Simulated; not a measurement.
# LiCs2F6Ga, PBE: a self-consistent calculation at fixed positions

Program: an electronic-structure code (development build), plane waves with its own PAW datasets. The cell is strained, with displaced atoms. It was generated, and needn't be a real material.

## Input

Lengths are in Å, energies in eV and positions fractional. Keys for the starting density, mixing and convergence are left out.

```yaml
crystal:
  lattice:
    - [3.116025, 5.382855, 0.000709]
    - [-3.101068, 5.374219, -0.002965]
    - [0.00299, -0.00106, 5.068199]
  atoms:
    - { symbol: Li, position: [0.025454, 0.998212, 0.496014] }
    - { symbol: Cs, position: [0.325095, 0.331967, 0.274243] }
    - { symbol: Cs, position: [0.662111, 0.68061, 0.729602] }
    - { symbol: F, position: [0.138226, 0.142255, 0.767601] }
    - { symbol: F, position: [0.716081, 0.158134, 0.772548] }
    - { symbol: F, position: [0.125666, 0.725102, 0.765692] }
    - { symbol: F, position: [0.292431, 0.847737, 0.233245] }
    - { symbol: F, position: [0.853897, 0.886169, 0.230413] }
    - { symbol: F, position: [0.866846, 0.277842, 0.263734] }
    - { symbol: Ga, position: [0.007316, 0.99621, 0.97328] }
kpoints:
  mp_grid: { grid: [4, 4, 4], shift: [0.5, 0.5, 0.0] }
magnetization:
  spin_polarized: false
scf:
  occupations: { method: fermi_dirac }
  lower_state_search: "off"
hamiltonian:
  pseudopotentials: { kind: paw }
  xc: pbe
basis:
  ecutwfc: 420
```

## Result

- Free energy: -20190.4582 eV per cell, -2019.0458 eV per atom (its zero depends on the PAW datasets)
- Energy extrapolated to zero smearing: -20190.4582 eV per cell
- Valence electrons: 76
- k-points at the start of the run: 32
- Spin: not polarised

Electrons near each atom are the smooth valence density's integral over a sphere (radii in Å: Li 1.40, Cs 1.40, F 0.96, Ga 1.40). The spheres may overlap, only waves up to 11 Å⁻¹ are summed, and the values aren't ionic charges.

| Atom | Electrons |
|---|---|
| Li 1 | 3.82 |
| Cs 2 | 6.69 |
| Cs 3 | 6.69 |
| F 4 | 6.75 |
| F 5 | 6.73 |
| F 6 | 6.76 |
| F 7 | 6.71 |
| F 8 | 6.72 |
| F 9 | 6.71 |
| Ga 10 | 13.33 |

Long-wave Fourier components of the smooth valence density, as its integral over the cell times exp(-iG·r), in electrons:

| h k l | d, Å | Re | Im |
|---|---|---|---|
| 1 0 0 | 5.389 | 21.6 | -0.54 |
| 1 1 0 | 5.378 | 21.8 | -0.80 |
| 0 1 0 | 5.376 | 22.2 | -0.46 |
| 0 0 1 | 5.068 | 9.98 | 1.62 |
| 1 0 1 | 3.693 | 7.94 | 1.48 |
| 1 0 -1 | 3.691 | 9.58 | -2.50 |
| 0 1 -1 | 3.690 | 10.8 | 0.14 |
| 1 1 -1 | 3.689 | 8.71 | 0.07 |
| 1 1 1 | 3.688 | 9.51 | 2.15 |
| 0 1 1 | 3.686 | 9.10 | 2.19 |
| 2 1 0 | 3.110 | 9.01 | 0.59 |
| 1 -1 0 | 3.108 | 8.58 | 0.63 |
| 1 2 0 | 3.102 | 9.55 | 0.13 |
| 2 0 0 | 2.695 | -4.29 | -1.16 |

This state isn't known to be the ground state.
